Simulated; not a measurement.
# Ag2O2Ni, HSE06: a self-consistent calculation at fixed positions

Program: an electronic-structure code (development build), plane waves with its own PAW datasets. The cell is strained, with displaced atoms. It was generated, and needn't be a real material.

## Input

Lengths are in Å, energies in eV and positions fractional. Keys for the starting density, mixing and convergence are left out.

```yaml
crystal:
  lattice:
    - [2.957141, -0.000589, -0.005278]
    - [-1.47908, 2.523364, -0.007928]
    - [-1.493282, 0.807701, 8.131057]
  atoms:
    - { symbol: Ag, position: [0.198892, 0.701095, 0.623199] }
    - { symbol: Ag, position: [0.837427, 0.295419, 0.361463] }
    - { symbol: O, position: [0.52831, 0.720459, 0.121007] }
    - { symbol: O, position: [0.72197, 0.366827, 0.857884] }
    - { symbol: Ni, position: [0.001951, 0.98353, 0.005702], spin: 2.0 }
kpoints:
  mp_grid: { grid: [7, 7, 3], shift: [0, 0, 0] }
magnetization:
  spin_polarized: true
scf:
  occupations: { method: cold, width: 0.0349 }
hamiltonian:
  pseudopotentials: { kind: paw }
  xc: hse06
basis:
  ecutwfc: 420
```

## Result

- Free energy: -22155.7506 eV per cell, -4431.1501 eV per atom (its zero depends on the PAW datasets)
- Energy extrapolated to zero smearing: -22155.7506 eV per cell
- Valence electrons: 68
- k-points at the start of the run: 74
- Spin: collinear
- Total spin moment of the cell: about 1.0 μB

Electrons near each atom are the smooth valence density's integral over a sphere (radii in Å: Ag 1.40, O 0.95, Ni 1.38). The spheres may overlap, only waves up to 11 Å⁻¹ are summed, and the values aren't ionic charges. The spin moments are the program's own, from other spheres that don't overlap.

| Atom | Electrons | Spin moment, μB |
|---|---|---|
| Ag 1 | 18.10 | 0.00 |
| Ag 2 | 18.12 | 0.00 |
| O 3 | 5.82 | 0.00 |
| O 4 | 5.62 | 0.03 |
| Ni 5 | 18.63 | 0.88 |

Long-wave Fourier components of the smooth valence density, as the integral over the cell of the density times exp(-iG·r), in electrons:

| h k l | d, Å | Re | Im |
|---|---|---|---|
| 0 0 1 | 8.132 | 0.70 | -1.24 |
| 0 0 2 | 4.066 | 12.1 | -1.34 |
| 0 0 3 | 2.711 | 24.1 | -0.05 |
| 1 -1 -1 | 2.538 | 19.3 | 0.44 |
| 1 0 0 | 2.535 | 16.9 | 3.38 |
| 0 1 0 | 2.512 | 2.45 | 2.15 |
| 1 0 -1 | 2.501 | -8.98 | 4.40 |
| 1 -1 0 | 2.498 | -10.2 | 1.85 |
| 0 1 1 | 2.467 | 3.99 | -0.37 |
| 1 -1 -2 | 2.353 | 10.2 | 2.86 |
| 1 0 1 | 2.347 | 14.0 | 3.67 |
| 0 1 -1 | 2.338 | 23.3 | 3.29 |
| 1 0 -2 | 2.267 | 31.0 | -6.52 |
| 1 -1 1 | 2.262 | 30.5 | -4.79 |

This state isn't known to be the ground state.
